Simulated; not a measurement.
# Cl2CaZn2, PBE: a self-consistent calculation at fixed positions

Program: an electronic-structure code (development build), plane waves with its own PAW datasets. The cell is a known structure type with other elements put in, at an estimated volume. It was generated, and needn't be a real material.

## Input

Lengths are in Å, energies in eV and positions fractional. Keys for the starting density, mixing and convergence are left out.

```yaml
crystal:
  lattice:
    - [0.0, 4.397492, 0.0]
    - [4.397492, 0.0, 0.0]
    - [2.198746, 2.198746, -5.666602]
  atoms:
    - { symbol: Cl, position: [0.386, 0.386, 0.228] }
    - { symbol: Cl, position: [0.614, 0.614, 0.772] }
    - { symbol: Ca, position: [0.0, 0.0, 0.0] }
    - { symbol: Zn, position: [0.75, 0.25, 0.5] }
    - { symbol: Zn, position: [0.25, 0.75, 0.5] }
kpoints:
  mp_grid: { grid: [5, 5, 3], shift: [0.5, 0.5, 0.5] }
magnetization:
  spin_polarized: false
scf:
  occupations: { method: fermi_dirac }
  lower_state_search: "off"
hamiltonian:
  pseudopotentials: { kind: paw }
  xc: pbe
basis:
  ecutwfc: 420
```

## Result

- Free energy: -10614.5105 eV per cell, -2122.9021 eV per atom (its zero depends on the PAW datasets)
- Energy extrapolated to zero smearing: -10614.4700 eV per cell
- Valence electrons: 48
- k-points at the start of the run: 24
- Spin: not polarised

Electrons near each atom are the smooth valence density's integral over a sphere (radii in Å: Cl 1.28, Ca 1.40, Zn 1.40). The spheres may overlap, only waves up to 11 Å⁻¹ are summed, and the values aren't ionic charges.

| Atom | Electrons |
|---|---|
| Cl 1 | 6.24 |
| Cl 2 | 6.24 |
| Ca 3 | 8.30 |
| Zn 4 | 11.09 |
| Zn 5 | 11.09 |

Long-wave Fourier components of the smooth valence density, as its integral over the cell times exp(-iG·r), in electrons:

| h k l | d, Å | Re | Im |
|---|---|---|---|
| 0 0 1 | 5.667 | -11.8 | 0.00 |
| 0 1 0 | 4.100 | -0.47 | 0.00 |
| 0 1 1 | 4.100 | -0.47 | 0.00 |
| 1 0 0 | 4.100 | -0.47 | 0.00 |
| 1 0 1 | 4.100 | -0.47 | 0.00 |
| 1 1 1 | 3.110 | -4.10 | 0.00 |
| 1 -1 0 | 3.110 | -4.11 | 0.00 |
| 0 1 2 | 2.865 | 8.91 | 0.00 |
| 0 1 -1 | 2.865 | 8.91 | 0.00 |
| 1 0 2 | 2.865 | 8.91 | 0.00 |
| 1 0 -1 | 2.865 | 8.91 | 0.00 |
| 0 0 2 | 2.833 | 15.4 | 0.00 |
| 1 1 0 | 2.726 | 21.9 | 0.00 |
| 1 1 2 | 2.726 | 21.9 | 0.00 |

This state isn't known to be the ground state.
